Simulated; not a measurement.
# Sb2Bi2K2, a composed functional: a self-consistent calculation at fixed positions

Program: an electronic-structure code (development build), plane waves with its own PAW datasets. The cell is a known structure type with other elements put in, at an estimated volume. It was generated, and needn't be a real material.

## Input

Lengths are in Å, energies in eV and positions fractional. Keys for the starting density, mixing and convergence are left out.

```yaml
crystal:
  lattice:
    - [4.968061, 0.0, 0.0]
    - [-2.48403, 4.302471, 0.0]
    - [0.0, 0.0, 9.921404]
  atoms:
    - { symbol: Sb, position: [0.3333, 0.6667, 0.75] }
    - { symbol: Sb, position: [0.6666, 0.3333, 0.25] }
    - { symbol: Bi, position: [0.3333, 0.6667, 0.25] }
    - { symbol: Bi, position: [0.6666, 0.3333, 0.75] }
    - { symbol: K, position: [0.0, 0.0, 0.0] }
    - { symbol: K, position: [0.0, 0.0, 0.5] }
kpoints:
  mp_grid: { grid: [4, 4, 2], shift: [0.0, 0.0, 0.5] }
magnetization:
  spin_polarized: false
scf:
  occupations: { method: gaussian, width: 0.0133 }
  lower_state_search: "off"
hamiltonian:
  pseudopotentials: { kind: paw }
  xc:
    exchange: { pbe: { weight: 1.0, kappa: 0.897, mu: 0.2333 } }
    correlation: pbesol
basis:
  ecutwfc: 420
```

## Result

- Free energy: -40988.2119 eV per cell, -6831.3687 eV per atom (its zero depends on the PAW datasets)
- Energy extrapolated to zero smearing: -40988.2107 eV per cell
- Valence electrons: 78
- k-points at the start of the run: 7
- Spin: not polarised

Electrons near each atom are the smooth valence density's integral over a sphere (radii in Å: Sb 1.40, Bi 1.40, K 1.40). The spheres may overlap, only waves up to 11 Å⁻¹ are summed, and the values aren't ionic charges.

| Atom | Electrons |
|---|---|
| Sb 1 | 13.18 |
| Sb 2 | 13.18 |
| Bi 3 | 12.94 |
| Bi 4 | 12.94 |
| K 5 | 7.84 |
| K 6 | 7.84 |

Long-wave Fourier components of the smooth valence density, as its integral over the cell times exp(-iG·r), in electrons:

| h k l | d, Å | Re | Im |
|---|---|---|---|
| 0 0 2 | 4.961 | -33.3 | 0.00 |
| 0 1 0 | 4.303 | -9.19 | 0.00 |
| 1 0 0 | 4.303 | -9.20 | -0.01 |
| 1 -1 0 | 4.303 | -9.20 | -0.01 |
| 0 1 1 | 3.947 | -1.23 | 0.00 |
| 0 1 -1 | 3.947 | 1.23 | 0.00 |
| 1 0 1 | 3.947 | 1.23 | 0.00 |
| 1 0 -1 | 3.947 | -1.23 | 0.00 |
| 1 -1 1 | 3.947 | -1.23 | 0.00 |
| 1 -1 -1 | 3.947 | 1.23 | 0.00 |
| 0 1 2 | 3.250 | 28.8 | 0.00 |
| 0 1 -2 | 3.250 | 28.8 | 0.00 |
| 1 0 2 | 3.250 | 28.8 | 0.01 |
| 1 0 -2 | 3.250 | 28.8 | 0.01 |

This state isn't known to be the ground state.
